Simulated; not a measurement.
# Pb2Ti2O6, r2SCAN: a self-consistent calculation at fixed positions

Program: an electronic-structure code (development build), plane waves with its own PAW datasets. The cell matches entry 2107531 of the Crystallography Open Database, at 0.963 times its volume per atom.

## Input

Lengths are in Å, energies in eV and positions fractional. Keys for the starting density, mixing and convergence are left out.

```yaml
crystal:
  lattice:
    - [3.91542635, 0.0, 0.0]
    - [0.0, 3.91542635, 0.0]
    - [0.0, 0.0, 7.8308527]
  atoms:
    - { symbol: Pb, position: [0.0, 0.0, 0.0] }
    - { symbol: Pb, position: [0.0, 0.0, 0.5] }
    - { symbol: Ti, position: [0.5, 0.5, 0.25] }
    - { symbol: Ti, position: [0.5, 0.5, 0.75] }
    - { symbol: O, position: [0.0, 0.5, 0.25] }
    - { symbol: O, position: [0.0, 0.5, 0.75] }
    - { symbol: O, position: [0.5, 0.0, 0.25] }
    - { symbol: O, position: [0.5, 0.0, 0.75] }
    - { symbol: O, position: [0.5, 0.5, 0.0] }
    - { symbol: O, position: [0.5, 0.5, 0.5] }
kpoints:
  mp_grid: { grid: [5, 5, 3], shift: [0.5, 0.5, 0.5] }
magnetization:
  spin_polarized: true
scf:
  occupations: { method: fermi_dirac }
hamiltonian:
  pseudopotentials: { kind: paw }
  xc: r2scan
basis:
  ecutwfc: 500
```

## Result

- Free energy: -32271.5125 eV per cell, -3227.1512 eV per atom (its zero depends on the PAW datasets)
- Energy extrapolated to zero smearing: -32271.5125 eV per cell
- Valence electrons: 88
- k-points at the start of the run: 12
- Spin: collinear, with every site's spin moment under 0.01 μB

Electrons near each atom are the smooth valence density's integral over a sphere (radii in Å: Pb 1.40, Ti 1.40, O 0.95). The spheres may overlap, only waves up to 11 Å⁻¹ are summed, and the values aren't ionic charges.

| Atom | Electrons |
|---|---|
| Pb 1 | 11.79 |
| Pb 2 | 11.79 |
| Ti 3 | 11.96 |
| Ti 4 | 11.96 |
| O 5 | 5.75 |
| O 6 | 5.75 |
| O 7 | 5.75 |
| O 8 | 5.75 |
| O 9 | 5.75 |
| O 10 | 5.75 |

Long-wave Fourier components of the smooth valence density, as its integral over the cell times exp(-iG·r), in electrons:

| h k l | d, Å | Re | Im |
|---|---|---|---|
| 0 0 2 | 3.915 | -8.70 | 0.00 |
| 0 1 0 | 3.915 | -8.70 | 0.00 |
| 1 0 0 | 3.915 | -8.70 | 0.00 |
| 0 1 2 | 2.769 | 18.5 | 0.00 |
| 0 1 -2 | 2.769 | 18.5 | 0.00 |
| 1 0 2 | 2.769 | 18.5 | 0.00 |
| 1 0 -2 | 2.769 | 18.5 | 0.00 |
| 1 1 0 | 2.769 | 18.5 | 0.00 |
| 1 -1 0 | 2.769 | 18.5 | 0.00 |
| 1 1 2 | 2.261 | 20.9 | 0.00 |
| 1 1 -2 | 2.261 | 20.9 | 0.00 |
| 1 -1 2 | 2.261 | 20.9 | 0.00 |
| 1 -1 -2 | 2.261 | 20.9 | 0.00 |
| 0 0 4 | 1.958 | 35.3 | 0.00 |

This state isn't known to be the ground state.
